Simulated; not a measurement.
# K4Br4O11, a composed functional: a self-consistent calculation at fixed positions

Program: an electronic-structure code (development build), plane waves with its own PAW datasets. The cell is a crystal's, with a point defect. It was generated, and needn't be a real material.

## Input

Lengths are in Å, energies in eV and positions fractional. Keys for the starting density, mixing and convergence are left out.

```yaml
crystal:
  lattice:
    - [4.770177, 4.46931, 0.003283]
    - [-3.844449, 4.771994, 4.434491]
    - [4.476776, -4.193531, 4.448453]
  atoms:
    - { symbol: K, position: [0.995775, 0.005327, 0.009386] }
    - { symbol: K, position: [0.013611, 0.495492, 0.50406] }
    - { symbol: K, position: [0.49376, 0.764025, 0.234148] }
    - { symbol: K, position: [0.510255, 0.256481, 0.749526] }
    - { symbol: Br, position: [0.488948, 0.234525, 0.263749] }
    - { symbol: Br, position: [0.501112, 0.757385, 0.747634] }
    - { symbol: Br, position: [0.979743, 0.525026, 0.992293] }
    - { symbol: Br, position: [0.011598, 0.012134, 0.485052] }
    - { symbol: O, position: [0.558377, 0.060785, 0.079872] }
    - { symbol: O, position: [0.592879, 0.557553, 0.559064] }
    - { symbol: O, position: [0.110889, 0.814808, 0.292686] }
    - { symbol: O, position: [0.07706, 0.307042, 0.793681] }
    - { symbol: O, position: [0.369067, 0.389795, 0.187051] }
    - { symbol: O, position: [0.341544, 0.915226, 0.687918] }
    - { symbol: O, position: [0.851526, 0.170267, 0.413462] }
    - { symbol: O, position: [0.874057, 0.660934, 0.903527] }
    - { symbol: O, position: [0.82174, 0.423117, 0.16913] }
    - { symbol: O, position: [0.374973, 0.173133, 0.400148] }
    - { symbol: O, position: [0.332948, 0.661608, 0.880476] }
kpoints:
  mp_grid: { grid: [3, 3, 3], shift: [0.0, 0.5, 0.0] }
magnetization:
  spin_polarized: false
scf:
  occupations: { method: cold, width: 0.0174 }
  lower_state_search: "off"
hamiltonian:
  pseudopotentials: { kind: paw }
  xc: { exchange: { rpw86: 0.8, slater: 0.2 }, correlation: pbe }
basis:
  ecutwfc: 420
```

## Result

- Free energy: -23526.0465 eV per cell, -1238.2130 eV per atom (its zero depends on the PAW datasets)
- Energy extrapolated to zero smearing: -23526.0465 eV per cell
- Valence electrons: 130
- k-points at the start of the run: 14
- Spin: not polarised

Electrons near each atom are the smooth valence density's integral over a sphere (radii in Å: K 1.40, Br 1.40, O 0.95). The spheres may overlap, only waves up to 11 Å⁻¹ are summed, and the values aren't ionic charges.

| Atom | Electrons |
|---|---|
| K 1 | 7.81 |
| K 2 | 7.83 |
| K 3 | 7.84 |
| K 4 | 7.80 |
| Br 5 | 9.60 |
| Br 6 | 7.29 |
| Br 7 | 7.38 |
| Br 8 | 6.71 |
| O 9 | 5.80 |
| O 10 | 5.56 |
| O 11 | 5.58 |
| O 12 | 5.48 |
| O 13 | 5.75 |
| O 14 | 5.62 |
| O 15 | 5.59 |
| O 16 | 5.85 |
| O 17 | 5.40 |
| O 18 | 6.04 |
| O 19 | 5.58 |

Long-wave Fourier components of the smooth valence density, as its integral over the cell times exp(-iG·r), in electrons:

| h k l | d, Å | Re | Im |
|---|---|---|---|
| 0 0 1 | 7.195 | 1.99 | -5.55 |
| 0 1 0 | 7.179 | -3.78 | -4.21 |
| 1 0 0 | 6.506 | -4.53 | -5.69 |
| 0 1 -1 | 6.116 | 4.80 | 12.6 |
| 1 1 0 | 5.028 | 0.15 | -5.47 |
| 1 0 1 | 5.018 | 5.68 | 2.89 |
| 1 0 -1 | 4.655 | -1.95 | 1.97 |
| 1 -1 0 | 4.638 | -7.82 | -6.73 |
| 1 1 -1 | 4.467 | -13.6 | 11.9 |
| 1 -1 1 | 4.445 | -8.25 | 1.94 |
| 0 1 1 | 4.441 | -7.43 | 2.77 |
| 1 1 1 | 3.845 | 4.44 | 1.88 |
| 0 1 -2 | 3.709 | 2.20 | -1.69 |
| 0 2 -1 | 3.702 | -3.51 | 3.22 |

This state isn't known to be the ground state.
